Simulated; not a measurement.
# Ba3Dy4O9, PBE: a self-consistent calculation at fixed positions

Program: an electronic-structure code (development build), plane waves with its own PAW datasets. The cell is strained, with displaced atoms. It was generated, and needn't be a real material.

## Input

Lengths are in Å, energies in eV and positions fractional. Keys for the starting density, mixing and convergence are left out.

```yaml
crystal:
  lattice:
    - [5.992357, 0.018243, 0.059993]
    - [-2.98038, 5.215483, -0.071461]
    - [-2.908423, 1.666581, 8.507936]
  atoms:
    - { symbol: Ba, position: [0.988308, 0.988051, 0.999119] }
    - { symbol: Ba, position: [0.174654, 0.841054, 0.481262] }
    - { symbol: Ba, position: [0.594008, 0.431459, 0.728754] }
    - { symbol: Dy, position: [0.429016, 0.586847, 0.25777] }
    - { symbol: Dy, position: [0.843635, 0.134194, 0.59031] }
    - { symbol: Dy, position: [0.727368, 0.255926, 0.212174] }
    - { symbol: Dy, position: [0.292244, 0.675507, 0.903032] }
    - { symbol: O, position: [0.173007, 0.415093, 0.7311] }
    - { symbol: O, position: [0.591812, 0.990294, 0.747635] }
    - { symbol: O, position: [0.00743, 0.837664, 0.754315] }
    - { symbol: O, position: [0.114655, 0.274413, 0.401163] }
    - { symbol: O, position: [0.73203, 0.463302, 0.412381] }
    - { symbol: O, position: [0.573821, 0.867525, 0.414926] }
    - { symbol: O, position: [0.047171, 0.404619, 0.08077] }
    - { symbol: O, position: [0.583959, 0.529262, 0.103486] }
    - { symbol: O, position: [0.440079, 0.952218, 0.081166] }
kpoints:
  mp_grid: { grid: [4, 4, 2], shift: [0.0, 0.0, 0.5] }
magnetization:
  spin_polarized: false
scf:
  occupations: { method: fermi_dirac }
  lower_state_search: "off"
hamiltonian:
  pseudopotentials: { kind: paw }
  xc: pbe
basis:
  ecutwfc: 420
```

## Result

- Free energy: -65385.8653 eV per cell, -4086.6166 eV per atom (its zero depends on the PAW datasets)
- Energy extrapolated to zero smearing: -65384.4363 eV per cell
- Valence electrons: 164
- k-points at the start of the run: 16
- Spin: not polarised

Electrons near each atom are the smooth valence density's integral over a sphere (radii in Å: Ba 1.40, Dy 1.40, O 0.95). The spheres may overlap, only waves up to 11 Å⁻¹ are summed, and the values aren't ionic charges.

| Atom | Electrons |
|---|---|
| Ba 1 | 7.42 |
| Ba 2 | 7.44 |
| Ba 3 | 7.44 |
| Dy 4 | 18.23 |
| Dy 5 | 18.15 |
| Dy 6 | 18.17 |
| Dy 7 | 18.10 |
| O 8 | 5.67 |
| O 9 | 5.69 |
| O 10 | 5.65 |
| O 11 | 5.60 |
| O 12 | 5.64 |
| O 13 | 5.66 |
| O 14 | 5.68 |
| O 15 | 5.74 |
| O 16 | 5.68 |

Long-wave Fourier components of the smooth valence density, as the integral over the cell of the density times exp(-iG·r), in electrons:

| h k l | d, Å | Re | Im |
|---|---|---|---|
| 0 0 1 | 8.550 | 1.34 | -9.61 |
| 0 1 0 | 5.135 | -10.7 | -3.15 |
| 1 0 0 | 5.117 | -10.9 | 6.63 |
| 1 -1 -1 | 5.056 | -6.05 | -2.49 |
| 1 -1 0 | 4.848 | -21.3 | 37.0 |
| 1 0 -1 | 4.813 | -19.4 | -39.3 |
| 0 1 1 | 4.812 | -22.0 | 33.5 |
| 0 0 2 | 4.275 | -13.6 | -5.98 |
| 0 1 -1 | 4.082 | -1.69 | -2.84 |
| 1 0 1 | 4.063 | 1.10 | 1.66 |
| 1 -1 -2 | 3.983 | -2.41 | -4.16 |
| 1 -1 1 | 3.692 | -6.85 | -2.97 |
| 1 0 -2 | 3.639 | -5.90 | -3.10 |
| 0 1 2 | 3.632 | -8.54 | -2.28 |

This state isn't known to be the ground state. Spin polarisation was switched off, and a magnetic state may lie much lower.
